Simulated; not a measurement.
# Y2Ru4, r2SCAN: a self-consistent calculation at fixed positions

Program: an electronic-structure code (development build), plane waves with its own PAW datasets. The cell is a known structure type with other elements put in, at an estimated volume. It was generated, and needn't be a real material.

## Input

Lengths are in Å, energies in eV and positions fractional. Keys for the starting density, mixing and convergence are left out.

```yaml
crystal:
  lattice:
    - [0.0, 3.761704, 3.761704]
    - [3.761704, 0.0, 3.761704]
    - [3.761704, 3.761704, 0.0]
  atoms:
    - { symbol: "Y", position: [0.0, 0.0, 0.0] }
    - { symbol: "Y", position: [0.25, 0.25, 0.25] }
    - { symbol: Ru, position: [0.625, 0.625, 0.625] }
    - { symbol: Ru, position: [0.125, 0.625, 0.625] }
    - { symbol: Ru, position: [0.625, 0.625, 0.125] }
    - { symbol: Ru, position: [0.625, 0.125, 0.625] }
kpoints:
  mp_grid: { grid: [4, 4, 4], shift: [0.0, 0.0, 0.0] }
magnetization:
  spin_polarized: false
scf:
  occupations: { method: tetrahedron }
  lower_state_search: "off"
hamiltonian:
  pseudopotentials: { kind: paw }
  xc: r2scan
basis:
  ecutwfc: 500
```

## Result

- Free energy: -31283.9617 eV per cell, -5213.9936 eV per atom (its zero depends on the PAW datasets)
- Valence electrons: 86
- k-points at the start of the run: 8
- Spin: not polarised

Electrons near each atom are the smooth valence density's integral over a sphere (radii in Å: Y 1.40, Ru 1.40). The spheres may overlap, only waves up to 11 Å⁻¹ are summed, and the values aren't ionic charges.

| Atom | Electrons |
|---|---|
| Y 1 | 8.97 |
| Y 2 | 8.97 |
| Ru 3 | 15.28 |
| Ru 4 | 15.28 |
| Ru 5 | 15.28 |
| Ru 6 | 15.28 |

Long-wave Fourier components of the smooth valence density, as the integral over the cell of the density times exp(-iG·r), in electrons:

| h k l | d, Å | Re | Im |
|---|---|---|---|
| 0 0 1 | 4.344 | -10.2 | 10.2 |
| 0 1 0 | 4.344 | -10.2 | 10.2 |
| 1 0 0 | 4.344 | -10.2 | 10.2 |
| 1 1 1 | 4.344 | -10.2 | -10.2 |
| 0 1 -1 | 2.660 | 8.84 | 0.00 |
| 1 0 -1 | 2.660 | 8.84 | 0.00 |
| 1 1 2 | 2.660 | 8.84 | 0.00 |
| 1 -1 0 | 2.660 | 8.84 | 0.00 |
| 1 2 1 | 2.660 | 8.84 | 0.00 |
| 2 1 1 | 2.660 | 8.84 | 0.00 |
| 0 1 2 | 2.268 | 13.5 | 13.5 |
| 0 2 1 | 2.268 | 13.5 | 13.5 |
| 1 0 2 | 2.268 | 13.5 | 13.5 |
| 1 1 -1 | 2.268 | 13.5 | -13.5 |

This state isn't known to be the ground state.
